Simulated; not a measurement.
# Yb2Te2, a composed functional: a self-consistent calculation at fixed positions

Program: an electronic-structure code (development build), plane waves with its own PAW datasets. The cell is strained, with displaced atoms. It was generated, and needn't be a real material.

## Input

Lengths are in Å, energies in eV and positions fractional. Keys for the starting density, mixing and convergence are left out.

```yaml
crystal:
  lattice:
    - [-3.224631, 6.430288, 3.166631]
    - [3.190902, -0.022255, 3.177413]
    - [3.186903, 3.205408, -0.018257]
  atoms:
    - { symbol: Yb, position: [0.046897, 0.087883, 0.924283] }
    - { symbol: Yb, position: [0.524805, 0.40387, 0.067231] }
    - { symbol: Te, position: [0.211709, 0.759479, 0.576201] }
    - { symbol: Te, position: [0.708252, 0.310807, 0.491169] }
kpoints:
  mp_grid: { grid: [1, 3, 3], shift: [0, 0, 0] }
magnetization:
  spin_polarized: false
scf:
  occupations: { method: fermi_dirac }
hamiltonian:
  pseudopotentials: { kind: paw }
  xc:
    exchange: pbe
    correlation: pbe
    exx: [{ coeff: 0.352, omega: 0.823 }, { coeff: 0.067 }]
basis:
  ecutwfc: 420
```

## Result

The hybrid ran on the mesh above. Its free energy and density were then corrected to a 3×5×5 mesh, by adding the change that a PBE run showed between the two meshes.

- Free energy: -41561.5392 eV per cell, -10390.3848 eV per atom (its zero depends on the PAW datasets)
- Valence electrons: 80
- k-points at the start of the run: 5
- Spin: not polarised

Electrons near each atom are the smooth valence density's integral over a sphere (radii in Å: Yb 1.40, Te 1.40). The spheres may overlap, only waves up to 11 Å⁻¹ are summed, and the values aren't ionic charges.

| Atom | Electrons |
|---|---|
| Yb 1 | 22.19 |
| Yb 2 | 22.24 |
| Te 3 | 14.37 |
| Te 4 | 14.34 |

Long-wave Fourier components of the smooth valence density, as the integral over the cell of the density times exp(-iG·r), in electrons:

| h k l | d, Å | Re | Im |
|---|---|---|---|
| 1 0 0 | 7.395 | -1.01 | -3.04 |
| 1 0 1 | 3.875 | 9.08 | 13.9 |
| 0 1 0 | 3.850 | -3.10 | -19.7 |
| 0 1 1 | 3.843 | -1.97 | -3.79 |
| 1 -1 0 | 3.706 | 11.5 | -18.1 |
| 0 0 1 | 3.700 | 12.1 | 5.44 |
| 2 0 0 | 3.698 | 13.3 | -26.7 |
| 1 1 1 | 3.672 | 13.7 | -2.22 |
| 2 0 1 | 3.216 | 48.2 | -7.95 |
| 1 -1 -1 | 3.197 | 48.3 | 3.15 |
| 1 1 0 | 3.184 | 46.4 | -4.76 |
| 2 -1 0 | 2.952 | 8.93 | 14.7 |
| 1 0 -1 | 2.935 | -8.24 | -17.9 |
| 2 1 1 | 2.921 | -0.99 | -7.82 |

This state isn't known to be the ground state.
